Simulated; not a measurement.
# O10La3Re2, PBE: a self-consistent calculation at fixed positions

Program: an electronic-structure code (development build), plane waves with its own PAW datasets. The cell matches entry 1530887 of the Crystallography Open Database, at 1.000 times its volume per atom.

## Input

Lengths are in Å, energies in eV and positions fractional. Keys for the starting density, mixing and convergence are left out.

```yaml
crystal:
  lattice:
    - [3.950993, 3.933491, 0.0]
    - [3.950993, -3.933491, 0.0]
    - [3.056742, 0.0, -6.425903]
  atoms:
    - { symbol: O, position: [0.6754, 0.6754, 0.5267] }
    - { symbol: O, position: [0.3246, 0.3246, 0.4733] }
    - { symbol: O, position: [0.9037, 0.9037, 0.7189] }
    - { symbol: O, position: [0.0963, 0.0963, 0.2811] }
    - { symbol: La, position: [0.25651, 0.74349, 0.5] }
    - { symbol: La, position: [0.74349, 0.25651, 0.5] }
    - { symbol: O, position: [0.4013, 0.8717, 0.7878] }
    - { symbol: O, position: [0.1283, 0.5987, 0.2122] }
    - { symbol: O, position: [0.5987, 0.1283, 0.2122] }
    - { symbol: O, position: [0.8717, 0.4013, 0.7878] }
    - { symbol: La, position: [0.0, 0.0, 0.0] }
    - { symbol: Re, position: [0.63546, 0.63546, 0.82572] }
    - { symbol: Re, position: [0.36454, 0.36454, 0.17428] }
    - { symbol: O, position: [0.6455, 0.6455, 0.0978] }
    - { symbol: O, position: [0.3545, 0.3545, 0.9022] }
kpoints:
  mp_grid: { grid: [4, 4, 3], shift: [0.0, 0.0, 0.0] }
magnetization:
  spin_polarized: false
scf:
  occupations: { method: fermi_dirac }
  lower_state_search: "off"
hamiltonian:
  pseudopotentials: { kind: paw }
  xc: pbe
basis:
  ecutwfc: 420
```

## Result

- Free energy: -46175.2905 eV per cell, -3078.3527 eV per atom (its zero depends on the PAW datasets)
- Energy extrapolated to zero smearing: -46175.2284 eV per cell
- Valence electrons: 123
- k-points at the start of the run: 17
- Spin: not polarised

Electrons near each atom are the smooth valence density's integral over a sphere (radii in Å: O 0.95, La 1.40, Re 1.40). The spheres may overlap, only waves up to 11 Å⁻¹ are summed, and the values aren't ionic charges.

| Atom | Electrons |
|---|---|
| O 1 | 5.72 |
| O 2 | 5.72 |
| O 3 | 5.79 |
| O 4 | 5.79 |
| La 5 | 8.19 |
| La 6 | 8.19 |
| O 7 | 5.74 |
| O 8 | 5.74 |
| O 9 | 5.74 |
| O 10 | 5.74 |
| La 11 | 8.17 |
| Re 12 | 14.77 |
| Re 13 | 14.77 |
| O 14 | 5.73 |
| O 15 | 5.73 |

Long-wave Fourier components of the smooth valence density, as its integral over the cell times exp(-iG·r), in electrons:

| h k l | d, Å | Re | Im |
|---|---|---|---|
| 0 0 1 | 6.426 | 4.31 | 0.00 |
| 0 1 0 | 5.285 | -12.7 | 0.00 |
| 1 0 0 | 5.285 | -12.7 | 0.00 |
| 0 1 1 | 4.922 | -21.4 | 0.00 |
| 1 0 1 | 4.922 | -21.4 | 0.00 |
| 1 -1 0 | 3.933 | 25.2 | 0.00 |
| 1 1 1 | 3.913 | 19.2 | 0.00 |
| 1 1 0 | 3.568 | 5.55 | 0.00 |
| 0 1 -1 | 3.563 | 13.9 | 0.00 |
| 1 0 -1 | 3.563 | 13.9 | 0.00 |
| 1 -1 1 | 3.355 | 14.4 | 0.00 |
| 1 -1 -1 | 3.355 | 14.4 | 0.00 |
| 0 1 2 | 3.241 | -0.85 | 0.00 |
| 1 0 2 | 3.241 | -0.85 | 0.00 |

This state isn't known to be the ground state.
